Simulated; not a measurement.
# Sb2Na2P4K4, r2SCAN: a self-consistent calculation at fixed positions

Program: an electronic-structure code (development build), plane waves with its own PAW datasets. The cell is a known structure type with other elements put in, at an estimated volume. It was generated, and needn't be a real material.

## Input

Lengths are in Å, energies in eV and positions fractional. Keys for the starting density, mixing and convergence are left out.

```yaml
crystal:
  lattice:
    - [0.0, 0.0, 6.583049]
    - [6.801078, 0.0, 0.0]
    - [3.400539, 7.451053, -3.291524]
  atoms:
    - { symbol: Sb, position: [0.75, 0.5, 0.0] }
    - { symbol: Sb, position: [0.25, 0.5, 0.0] }
    - { symbol: Na, position: [0.25, 0.0, 0.0] }
    - { symbol: Na, position: [0.75, 0.0, 0.0] }
    - { symbol: P, position: [0.59198, 0.60648, 0.18396] }
    - { symbol: P, position: [0.40802, 0.39352, 0.81604] }
    - { symbol: P, position: [0.90802, 0.79044, 0.81604] }
    - { symbol: P, position: [0.09198, 0.20956, 0.18396] }
    - { symbol: K, position: [0.82476, 0.41737, 0.64952] }
    - { symbol: K, position: [0.17524, 0.58263, 0.35048] }
    - { symbol: K, position: [0.67524, 0.06689, 0.35048] }
    - { symbol: K, position: [0.32476, 0.93311, 0.64952] }
kpoints:
  mp_grid: { grid: [3, 3, 3], shift: [0.0, 0.0, 0.5] }
magnetization:
  spin_polarized: false
scf:
  occupations: { method: fermi_dirac }
  lower_state_search: "off"
hamiltonian:
  pseudopotentials: { kind: paw }
  xc: r2scan
basis:
  ecutwfc: 500
```

## Result

- Free energy: -25184.3519 eV per cell, -2098.6960 eV per atom (its zero depends on the PAW datasets)
- Energy extrapolated to zero smearing: -25184.2975 eV per cell
- Valence electrons: 104
- k-points at the start of the run: 8
- Spin: not polarised

Electrons near each atom are the smooth valence density's integral over a sphere (radii in Å: Sb 1.40, Na 1.40, P 1.39, K 1.40). The spheres may overlap, only waves up to 11 Å⁻¹ are summed, and the values aren't ionic charges.

| Atom | Electrons |
|---|---|
| Sb 1 | 13.30 |
| Sb 2 | 13.30 |
| Na 3 | 8.32 |
| Na 4 | 8.32 |
| P 5 | 4.52 |
| P 6 | 4.52 |
| P 7 | 4.52 |
| P 8 | 4.52 |
| K 9 | 7.84 |
| K 10 | 7.84 |
| K 11 | 7.84 |
| K 12 | 7.84 |

Long-wave Fourier components of the smooth valence density, as its integral over the cell times exp(-iG·r), in electrons:

| h k l | d, Å | Re | Im |
|---|---|---|---|
| 0 0 1 | 7.451 | 32.1 | 0.00 |
| 0 1 0 | 6.187 | -13.2 | 0.00 |
| 0 1 1 | 6.187 | -13.2 | 0.00 |
| 0 1 2 | 4.011 | -7.24 | 0.00 |
| 0 1 -1 | 4.011 | -7.24 | 0.00 |
| 1 1 1 | 3.993 | 9.62 | 0.00 |
| 1 -1 0 | 3.993 | -9.62 | 0.00 |
| 1 1 -1 | 3.993 | -9.62 | 0.00 |
| 1 -1 -2 | 3.993 | 9.62 | 0.00 |
| 0 0 2 | 3.725 | 20.3 | 0.00 |
| 0 2 1 | 3.401 | 3.58 | 0.00 |
| 2 0 -1 | 3.292 | -2.32 | 0.00 |
| 0 2 0 | 3.094 | 41.3 | 0.00 |
| 0 2 2 | 3.094 | 41.3 | 0.00 |

This state isn't known to be the ground state.
